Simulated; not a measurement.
# S8Rh4Au2P2, revPBE: a self-consistent calculation at fixed positions

Program: an electronic-structure code (development build), plane waves with its own PAW datasets. The cell is a known structure type with other elements put in, then strained and with its atoms displaced. It was generated, and needn't be a real material.

## Input

Lengths are in Å, energies in eV and positions fractional. Keys for the starting density, mixing and convergence are left out.

```yaml
crystal:
  lattice:
    - [5.987962, -0.004217, -0.048438]
    - [-0.004354, 6.049829, 0.011965]
    - [-0.639548, 0.016858, 8.498638]
  atoms:
    - { symbol: S, position: [0.880848, 0.49462, 0.231062] }
    - { symbol: S, position: [0.115072, 0.987691, 0.771956] }
    - { symbol: S, position: [0.116909, 0.509911, 0.769083] }
    - { symbol: S, position: [0.880022, 0.005889, 0.229348] }
    - { symbol: Rh, position: [0.42534, 0.24803, 0.149393] }
    - { symbol: Rh, position: [0.579946, 0.754303, 0.844316] }
    - { symbol: S, position: [0.298892, 0.251924, 0.514593] }
    - { symbol: S, position: [0.693225, 0.750661, 0.487513] }
    - { symbol: Au, position: [0.994882, 0.49646, 0.000595] }
    - { symbol: Au, position: [0.999856, 0.998872, 0.004095] }
    - { symbol: P, position: [0.285221, 0.251326, 0.727127] }
    - { symbol: P, position: [0.71614, 0.745684, 0.269541] }
    - { symbol: Rh, position: [0.78937, 0.25242, 0.537986] }
    - { symbol: Rh, position: [0.213839, 0.746757, 0.458037] }
    - { symbol: S, position: [0.562908, 0.248519, 0.840513] }
    - { symbol: S, position: [0.436634, 0.753438, 0.156923] }
kpoints:
  mp_grid: { grid: [3, 3, 2], shift: [0.5, 0.5, 0.5] }
magnetization:
  spin_polarized: false
scf:
  occupations: { method: gaussian, width: 0.086 }
  lower_state_search: "off"
hamiltonian:
  pseudopotentials: { kind: paw }
  xc: revpbe
basis:
  ecutwfc: 420
```

## Result

- Free energy: -60690.3897 eV per cell, -3793.1494 eV per atom (its zero depends on the PAW datasets)
- Energy extrapolated to zero smearing: -60690.3528 eV per cell
- Valence electrons: 164
- k-points at the start of the run: 9
- Spin: not polarised

Electrons near each atom are the smooth valence density's integral over a sphere (radii in Å: S 1.32, Rh 1.40, Au 1.40, P 1.39). The spheres may overlap, only waves up to 11 Å⁻¹ are summed, and the values aren't ionic charges.

| Atom | Electrons |
|---|---|
| S 1 | 5.98 |
| S 2 | 5.84 |
| S 3 | 5.86 |
| S 4 | 5.97 |
| Rh 5 | 15.73 |
| Rh 6 | 15.72 |
| S 7 | 5.65 |
| S 8 | 5.57 |
| Au 9 | 18.23 |
| Au 10 | 18.28 |
| P 11 | 6.86 |
| P 12 | 6.94 |
| Rh 13 | 15.68 |
| Rh 14 | 15.69 |
| S 15 | 5.60 |
| S 16 | 5.59 |

Long-wave Fourier components of the smooth valence density, as its integral over the cell times exp(-iG·r), in electrons:

| h k l | d, Å | Re | Im |
|---|---|---|---|
| 0 0 1 | 8.493 | 19.6 | -0.44 |
| 0 1 0 | 6.050 | 0.04 | 0.08 |
| 1 0 0 | 5.967 | 14.3 | 0.99 |
| 1 0 -1 | 5.085 | 12.2 | 1.14 |
| 0 1 1 | 4.937 | -1.17 | -0.58 |
| 0 1 -1 | 4.918 | 3.29 | -0.30 |
| 1 0 1 | 4.702 | 8.60 | 0.10 |
| 1 -1 0 | 4.251 | -4.54 | -0.03 |
| 0 0 2 | 4.247 | 27.5 | -0.85 |
| 1 1 0 | 4.246 | 3.28 | -0.47 |
| 1 -1 -1 | 3.899 | 34.3 | -1.44 |
| 1 1 -1 | 3.887 | -34.0 | 1.16 |
| 1 1 1 | 3.715 | -9.45 | -0.84 |
| 1 -1 1 | 3.710 | 8.71 | -0.90 |

This state isn't known to be the ground state.
